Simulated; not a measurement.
# NbF6Rb2, PBE: a self-consistent calculation at fixed positions

Program: an electronic-structure code (development build), plane waves with its own PAW datasets. The cell is a slab in vacuum. It was generated, and needn't be a real material.

## Input

Lengths are in Å, energies in eV and positions fractional. Keys for the starting density, mixing and convergence are left out.

```yaml
crystal:
  lattice:
    - [4.785842, 0.0, 0.0]
    - [-0.007931, 6.128107, 0.0]
    - [0.0, 0.0, 16.681026]
  atoms:
    - { symbol: Nb, position: [0.00214, 0.232735, 0.152216] }
    - { symbol: F, position: [0.207157, 0.205365, 0.063781] }
    - { symbol: F, position: [0.173113, 0.489358, 0.209529] }
    - { symbol: F, position: [0.235102, 0.000634, 0.211885] }
    - { symbol: F, position: [0.838604, 0.286944, 0.267127] }
    - { symbol: F, position: [0.768638, 0.470245, 0.114221] }
    - { symbol: F, position: [0.775365, 0.001316, 0.118763] }
    - { symbol: Rb, position: [0.707905, 0.792667, 0.262227] }
    - { symbol: Rb, position: [0.335594, 0.766581, 0.063139] }
kpoints:
  mp_grid: { grid: [4, 3, 1], shift: [0.0, 0.5, 0.0] }
magnetization:
  spin_polarized: false
scf:
  occupations: { method: methfessel_paxton, width: 0.0237 }
  lower_state_search: "off"
hamiltonian:
  pseudopotentials: { kind: paw }
  xc: pbe
basis:
  ecutwfc: 420
```

## Result

- Free energy: -15945.0596 eV per cell, -1771.6733 eV per atom (its zero depends on the PAW datasets)
- Energy extrapolated to zero smearing: -15945.0596 eV per cell
- Valence electrons: 73
- k-points at the start of the run: 7
- Spin: not polarised

Electrons near each atom are the smooth valence density's integral over a sphere (radii in Å: Nb 1.40, F 0.96, Rb 1.40). The spheres may overlap, only waves up to 11 Å⁻¹ are summed, and the values aren't ionic charges.

| Atom | Electrons |
|---|---|
| Nb 1 | 12.30 |
| F 2 | 6.81 |
| F 3 | 6.71 |
| F 4 | 6.71 |
| F 5 | 6.68 |
| F 6 | 6.73 |
| F 7 | 6.78 |
| Rb 8 | 7.45 |
| Rb 9 | 7.45 |

Long-wave Fourier components of the smooth valence density, as its integral over the cell times exp(-iG·r), in electrons:

| h k l | d, Å | Re | Im |
|---|---|---|---|
| 0 0 1 | 16.681 | 34.0 | -54.9 |
| 0 0 2 | 8.341 | -18.9 | -38.9 |
| 0 1 0 | 6.128 | 4.10 | -11.5 |
| 0 1 1 | 5.752 | -6.49 | -8.64 |
| 0 1 -1 | 5.752 | 12.2 | -3.85 |
| 0 0 3 | 5.560 | -17.9 | -3.05 |
| 0 1 2 | 4.938 | -9.08 | 0.90 |
| 0 1 -2 | 4.938 | 10.5 | 6.43 |
| 1 0 0 | 4.786 | 15.1 | 0.47 |
| 1 0 1 | 4.600 | 9.45 | -18.5 |
| 1 0 -1 | 4.600 | 2.35 | 8.26 |
| 0 0 4 | 4.170 | -1.03 | -3.12 |
| 1 0 2 | 4.151 | -11.7 | -16.7 |
| 1 0 -2 | 4.151 | -5.25 | 3.60 |

This state isn't known to be the ground state.
